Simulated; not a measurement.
# Si2Ni2Ce, r2SCAN: a self-consistent calculation at fixed positions

Program: an electronic-structure code (development build), plane waves with its own PAW datasets. The cell is a known structure type with other elements put in, then strained and with its atoms displaced. It was generated, and needn't be a real material.

## Input

Lengths are in Å, energies in eV and positions fractional. Keys for the starting density, mixing and convergence are left out.

```yaml
crystal:
  lattice:
    - [0.021238, 4.217718, 0.009527]
    - [4.256411, 0.021238, 0.010677]
    - [2.126587, 2.108558, -4.778863]
  atoms:
    - { symbol: Si, position: [0.38937, 0.369198, 0.253302] }
    - { symbol: Si, position: [0.622613, 0.639333, 0.760304] }
    - { symbol: Ni, position: [0.739268, 0.273755, 0.498137] }
    - { symbol: Ni, position: [0.256929, 0.729147, 0.49565] }
    - { symbol: Ce, position: [0.986011, 0.98815, 0.006857] }
kpoints:
  mp_grid: { grid: [5, 5, 4], shift: [0.5, 0.5, 0.0] }
magnetization:
  spin_polarized: false
scf:
  occupations: { method: fermi_dirac }
  lower_state_search: standard
hamiltonian:
  pseudopotentials: { kind: paw }
  xc: r2scan
basis:
  ecutwfc: 500
```

## Result

- Free energy: -19561.8784 eV per cell, -3912.3757 eV per atom (its zero depends on the PAW datasets)
- Energy extrapolated to zero smearing: -19561.7770 eV per cell
- Valence electrons: 56
- k-points at the start of the run: 51
- Spin: not polarised

Electrons near each atom are the smooth valence density's integral over a sphere (radii in Å: Si 1.40, Ni 1.38, Ce 1.40). The spheres may overlap, only waves up to 11 Å⁻¹ are summed, and the values aren't ionic charges.

| Atom | Electrons |
|---|---|
| Si 1 | 3.60 |
| Si 2 | 3.53 |
| Ni 3 | 17.76 |
| Ni 4 | 17.75 |
| Ce 5 | 9.24 |

Long-wave Fourier components of the smooth valence density, as its integral over the cell times exp(-iG·r), in electrons:

| h k l | d, Å | Re | Im |
|---|---|---|---|
| 0 0 1 | 4.789 | -24.0 | -0.98 |
| 0 1 0 | 3.897 | -0.29 | 0.61 |
| 0 1 1 | 3.882 | 8.05 | 0.47 |
| 1 0 0 | 3.866 | 1.92 | 0.67 |
| 1 0 1 | 3.853 | 5.30 | 0.56 |
| 1 1 1 | 3.011 | -20.7 | -0.33 |
| 1 -1 0 | 2.981 | -20.2 | -0.53 |
| 0 1 -1 | 2.560 | 7.39 | 0.30 |
| 1 1 0 | 2.557 | 28.1 | 0.60 |
| 1 0 -1 | 2.551 | 5.51 | 0.41 |
| 0 1 2 | 2.548 | 0.03 | -0.24 |
| 1 1 2 | 2.541 | 28.0 | 1.28 |
| 1 0 2 | 2.540 | 2.97 | -0.15 |
| 1 -1 1 | 2.531 | 27.4 | 0.91 |

This state isn't known to be the ground state.
